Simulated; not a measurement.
# Te4V3, PBE: a self-consistent calculation at fixed positions

Program: an electronic-structure code (development build), plane waves with its own PAW datasets. The cell is strained, with displaced atoms. It was generated, and needn't be a real material.

## Input

Lengths are in Å, energies in eV and positions fractional. Keys for the starting density, mixing and convergence are left out.

```yaml
crystal:
  lattice:
    - [-0.014161, 3.820078, 0.055387]
    - [7.175488, -1.936911, -0.087305]
    - [3.13742, -0.100403, -6.055286]
  atoms:
    - { symbol: Te, position: [0.135765, 0.224317, 0.573249] }
    - { symbol: Te, position: [0.901757, 0.734147, 0.469921] }
    - { symbol: V, position: [0.019771, 0.015707, 0.015389] }
    - { symbol: Te, position: [0.658188, 0.295921, 0.033448] }
    - { symbol: Te, position: [0.383338, 0.706691, 0.955597] }
    - { symbol: V, position: [0.246953, 0.482723, 0.696626] }
    - { symbol: V, position: [0.772886, 0.49688, 0.322311] }
kpoints:
  mp_grid: { grid: [5, 3, 3], shift: [0.5, 0.5, 0.0] }
magnetization:
  spin_polarized: false
scf:
  occupations: { method: fermi_dirac }
  lower_state_search: "off"
hamiltonian:
  pseudopotentials: { kind: paw }
  xc: pbe
basis:
  ecutwfc: 420
```

## Result

- Free energy: -36657.2607 eV per cell, -5236.7515 eV per atom (its zero depends on the PAW datasets)
- Energy extrapolated to zero smearing: -36657.0996 eV per cell
- Valence electrons: 103
- k-points at the start of the run: 23
- Spin: not polarised

Electrons near each atom are the smooth valence density's integral over a sphere (radii in Å: Te 1.40, V 1.40). The spheres may overlap, only waves up to 11 Å⁻¹ are summed, and the values aren't ionic charges.

| Atom | Electrons |
|---|---|
| Te 1 | 14.36 |
| Te 2 | 14.42 |
| V 3 | 11.90 |
| Te 4 | 14.18 |
| Te 5 | 14.08 |
| V 6 | 12.47 |
| V 7 | 12.26 |

Long-wave Fourier components of the smooth valence density, as the integral over the cell of the density times exp(-iG·r), in electrons:

| h k l | d, Å | Re | Im |
|---|---|---|---|
| 0 1 0 | 6.337 | -18.4 | -2.46 |
| 0 0 1 | 6.027 | 3.32 | 3.86 |
| 0 1 1 | 5.981 | 15.1 | -2.58 |
| 1 0 0 | 3.663 | 13.0 | -1.36 |
| 1 -1 0 | 3.649 | 11.5 | -2.36 |
| 0 1 -1 | 3.606 | 7.69 | -1.18 |
| 0 2 1 | 3.576 | 5.83 | -0.97 |
| 0 1 2 | 3.409 | -5.58 | -2.40 |
| 1 -1 -1 | 3.374 | 10.4 | 1.56 |
| 1 0 1 | 3.291 | 5.75 | -0.49 |
| 0 2 0 | 3.169 | -10.1 | -4.35 |
| 0 0 2 | 3.014 | 27.5 | -3.05 |
| 1 0 -1 | 2.991 | -39.8 | 1.97 |
| 0 2 2 | 2.990 | -27.7 | -3.64 |

This state isn't known to be the ground state.
